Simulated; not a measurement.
# F2Rb4Be, PBE: a self-consistent calculation at fixed positions

Program: an electronic-structure code (development build), plane waves with its own PAW datasets. The cell is a slab in vacuum. It was generated, and needn't be a real material.

## Input

Lengths are in Å, energies in eV and positions fractional. Keys for the starting density, mixing and convergence are left out.

```yaml
crystal:
  lattice:
    - [5.795216, 0.0, 0.0]
    - [-2.879127, 5.03005, 0.0]
    - [0.0, 0.0, 24.90428036]
  atoms:
    - { symbol: F, position: [0.064229, 0.926067, 0.34130679] }
    - { symbol: F, position: [0.73378, 0.276665, 0.52837368] }
    - { symbol: Rb, position: [0.065659, 0.929946, 0.65869321] }
    - { symbol: Rb, position: [0.41398, 0.616056, 0.563319] }
    - { symbol: Rb, position: [0.052051, 0.917703, 0.47992889] }
    - { symbol: Rb, position: [0.726417, 0.273484, 0.39374331] }
    - { symbol: Be, position: [0.72153, 0.276539, 0.60339071] }
kpoints:
  mp_grid: { grid: [4, 4, 1], shift: [0.5, 0.5, 0.0] }
magnetization:
  spin_polarized: false
scf:
  occupations: { method: fermi_dirac }
  lower_state_search: "off"
hamiltonian:
  pseudopotentials: { kind: paw }
  xc: pbe
efield:
  axis: 3
  dipole_correction: true
  amplitude: 0.039
basis:
  ecutwfc: 420
```

## Result

- Free energy: -14778.6134 eV per cell, -2111.2305 eV per atom (its zero depends on the PAW datasets)
- Energy extrapolated to zero smearing: -14778.5767 eV per cell
- Valence electrons: 52
- k-points at the start of the run: 8
- Spin: not polarised

Electrons near each atom are the smooth valence density's integral over a sphere (radii in Å: F 0.96, Rb 1.40, Be 1.31). The spheres may overlap, only waves up to 11 Å⁻¹ are summed, and the values aren't ionic charges.

| Atom | Electrons |
|---|---|
| F 1 | 6.58 |
| F 2 | 6.64 |
| Rb 3 | 7.45 |
| Rb 4 | 7.46 |
| Rb 5 | 7.44 |
| Rb 6 | 7.41 |
| Be 7 | 1.44 |

Long-wave Fourier components of the smooth valence density, as its integral over the cell times exp(-iG·r), in electrons:

| h k l | d, Å | Re | Im |
|---|---|---|---|
| 0 0 1 | 24.904 | -40.9 | 0.75 |
| 0 0 2 | 12.452 | 16.5 | -1.47 |
| 0 0 3 | 8.301 | 2.76 | 2.90 |
| 0 0 4 | 6.226 | -5.93 | -5.51 |
| 0 1 0 | 5.030 | 10.4 | -0.84 |
| 1 0 0 | 5.030 | 10.9 | 3.51 |
| 1 -1 0 | 5.014 | 1.14 | -12.7 |
| 0 0 5 | 4.981 | -2.71 | 8.29 |
| 0 1 1 | 4.931 | -8.43 | -0.42 |
| 0 1 -1 | 4.931 | -2.68 | 4.64 |
| 1 0 1 | 4.930 | -3.10 | -7.32 |
| 1 0 -1 | 4.930 | -8.74 | -1.53 |
| 1 -1 1 | 4.915 | -2.50 | 9.91 |
| 1 -1 -1 | 4.915 | 5.13 | 6.11 |

This state isn't known to be the ground state.
